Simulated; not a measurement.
# Mg2Ba2Nb2, a composed functional: a self-consistent calculation at fixed positions

Program: an electronic-structure code (development build), plane waves with its own PAW datasets. The cell is a known structure type with other elements put in, at an estimated volume. It was generated, and needn't be a real material.

## Input

Lengths are in Å, energies in eV and positions fractional. Keys for the starting density, mixing and convergence are left out.

```yaml
crystal:
  lattice:
    - [4.57765802, 0.0, 0.0]
    - [0.0, 4.57765802, 0.0]
    - [0.0, 0.0, 7.81478762]
  atoms:
    - { symbol: Mg, position: [0.0, 0.0, 0.0] }
    - { symbol: Mg, position: [0.5, 0.5, 0.0] }
    - { symbol: Ba, position: [0.5, 0.0, 0.661] }
    - { symbol: Ba, position: [0.0, 0.5, 0.339] }
    - { symbol: Nb, position: [0.5, 0.0, 0.206], spin: 1.0 }
    - { symbol: Nb, position: [0.0, 0.5, 0.794], spin: -1.0 }
kpoints:
  mp_grid: { grid: [4, 4, 3], shift: [0, 0, 0] }
magnetization:
  spin_polarized: true
scf:
  occupations: { method: fermi_dirac, width: 0.1176 }
hamiltonian:
  pseudopotentials: { kind: paw }
  xc: { exchange: pbe, correlation: pbe, exx: { coeff: 0.282 } }
basis:
  ecutwfc: 420
```

## Result

- Free energy: -24858.4831 eV per cell, -4143.0805 eV per atom (its zero depends on the PAW datasets)
- Energy extrapolated to zero smearing: -24858.4652 eV per cell
- Valence electrons: 66
- k-points at the start of the run: 12
- Spin: collinear
- Total spin moment of the cell: about 0.0 μB

Electrons near each atom are the smooth valence density's integral over a sphere (radii in Å: Mg 1.40, Ba 1.40, Nb 1.40). The spheres may overlap, only waves up to 11 Å⁻¹ are summed, and the values aren't ionic charges. The spin moments are the program's own, from other spheres that don't overlap.

| Atom | Electrons | Spin moment, μB |
|---|---|---|
| Mg 1 | 9.23 | 0.00 |
| Mg 2 | 9.23 | 0.00 |
| Ba 3 | 7.43 | -0.06 |
| Ba 4 | 7.43 | 0.06 |
| Nb 5 | 11.31 | 2.21 |
| Nb 6 | 11.31 | -2.21 |

Long-wave Fourier components of the smooth valence density, as its integral over the cell times exp(-iG·r), in electrons:

| h k l | d, Å | Re | Im |
|---|---|---|---|
| 0 0 1 | 7.815 | 16.4 | 0.00 |
| 0 1 1 | 3.950 | 0.00 | -8.10 |
| 0 1 -1 | 3.950 | 0.00 | 8.10 |
| 1 0 1 | 3.950 | 0.00 | 8.10 |
| 1 0 -1 | 3.950 | 0.00 | -8.10 |
| 0 0 2 | 3.907 | -3.55 | 0.00 |
| 1 1 0 | 3.237 | -7.51 | 0.00 |
| 1 -1 0 | 3.237 | -7.51 | 0.00 |
| 1 1 1 | 2.990 | 14.1 | 0.00 |
| 1 1 -1 | 2.990 | 14.1 | 0.00 |
| 1 -1 1 | 2.990 | 14.1 | 0.00 |
| 1 -1 -1 | 2.990 | 14.1 | 0.00 |
| 0 1 2 | 2.972 | 0.00 | -13.1 |
| 0 1 -2 | 2.972 | 0.00 | 13.1 |

This state isn't known to be the ground state.
